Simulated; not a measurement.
# Rh2Al3WLi2, PBE: a self-consistent calculation at fixed positions

Program: an electronic-structure code (development build), plane waves with its own PAW datasets. The cell is a crystal's, with a point defect. It was generated, and needn't be a real material.

## Input

Lengths are in Å, energies in eV and positions fractional. Keys for the starting density, mixing and convergence are left out.

```yaml
crystal:
  lattice:
    - [-3.076014, 0.002203, 3.138328]
    - [3.101608, 0.007315, 3.163923]
    - [0.005112, 6.161858, 0.009517]
  atoms:
    - { symbol: Rh, position: [0.995208, 0.996767, 0.474995] }
    - { symbol: Rh, position: [0.454981, 0.529478, 0.989725] }
    - { symbol: Al, position: [0.986418, 0.535118, 0.252228] }
    - { symbol: Al, position: [0.487383, 0.994674, 0.769054] }
    - { symbol: Al, position: [0.991541, 0.493168, 0.742694] }
    - { symbol: W, position: [0.474893, 0.986747, 0.252859] }
    - { symbol: Li, position: [0.00327, 0.031551, 0.984531] }
    - { symbol: Li, position: [0.515931, 0.513064, 0.524353] }
kpoints:
  mp_grid: { grid: [4, 4, 3], shift: [0.0, 0.0, 0.5] }
magnetization:
  spin_polarized: false
scf:
  occupations: { method: fermi_dirac }
  lower_state_search: "off"
hamiltonian:
  pseudopotentials: { kind: paw }
  xc: pbe
basis:
  ecutwfc: 420
```

## Result

- Free energy: -25215.5699 eV per cell, -3151.9462 eV per atom (its zero depends on the PAW datasets)
- Energy extrapolated to zero smearing: -25215.5193 eV per cell
- Valence electrons: 63
- k-points at the start of the run: 26
- Spin: not polarised

Electrons near each atom are the smooth valence density's integral over a sphere (radii in Å: Rh 1.40, Al 1.40, W 1.40, Li 1.40). The spheres may overlap, only waves up to 11 Å⁻¹ are summed, and the values aren't ionic charges.

| Atom | Electrons |
|---|---|
| Rh 1 | 16.43 |
| Rh 2 | 16.42 |
| Al 3 | 2.21 |
| Al 4 | 2.17 |
| Al 5 | 2.10 |
| W 6 | 12.29 |
| Li 7 | 3.13 |
| Li 8 | 3.12 |

Long-wave Fourier components of the smooth valence density, as its integral over the cell times exp(-iG·r), in electrons:

| h k l | d, Å | Re | Im |
|---|---|---|---|
| 0 0 1 | 6.162 | 0.10 | -10.5 |
| 0 1 0 | 4.430 | 8.94 | 3.72 |
| 1 0 0 | 4.394 | -8.08 | -4.75 |
| 0 1 1 | 3.602 | -19.1 | -9.22 |
| 0 1 -1 | 3.591 | -20.8 | 12.0 |
| 1 0 1 | 3.579 | -20.6 | 0.78 |
| 1 0 -1 | 3.576 | -18.6 | -8.86 |
| 1 1 0 | 3.151 | 16.8 | -1.04 |
| 1 -1 0 | 3.089 | 15.4 | 4.63 |
| 0 0 2 | 3.081 | 15.8 | 4.99 |
| 1 1 1 | 2.809 | -1.21 | 6.13 |
| 1 1 -1 | 2.802 | 1.53 | -5.26 |
| 1 -1 -1 | 2.763 | -0.01 | -0.91 |
| 1 -1 1 | 2.759 | -1.78 | 10.4 |

This state isn't known to be the ground state.
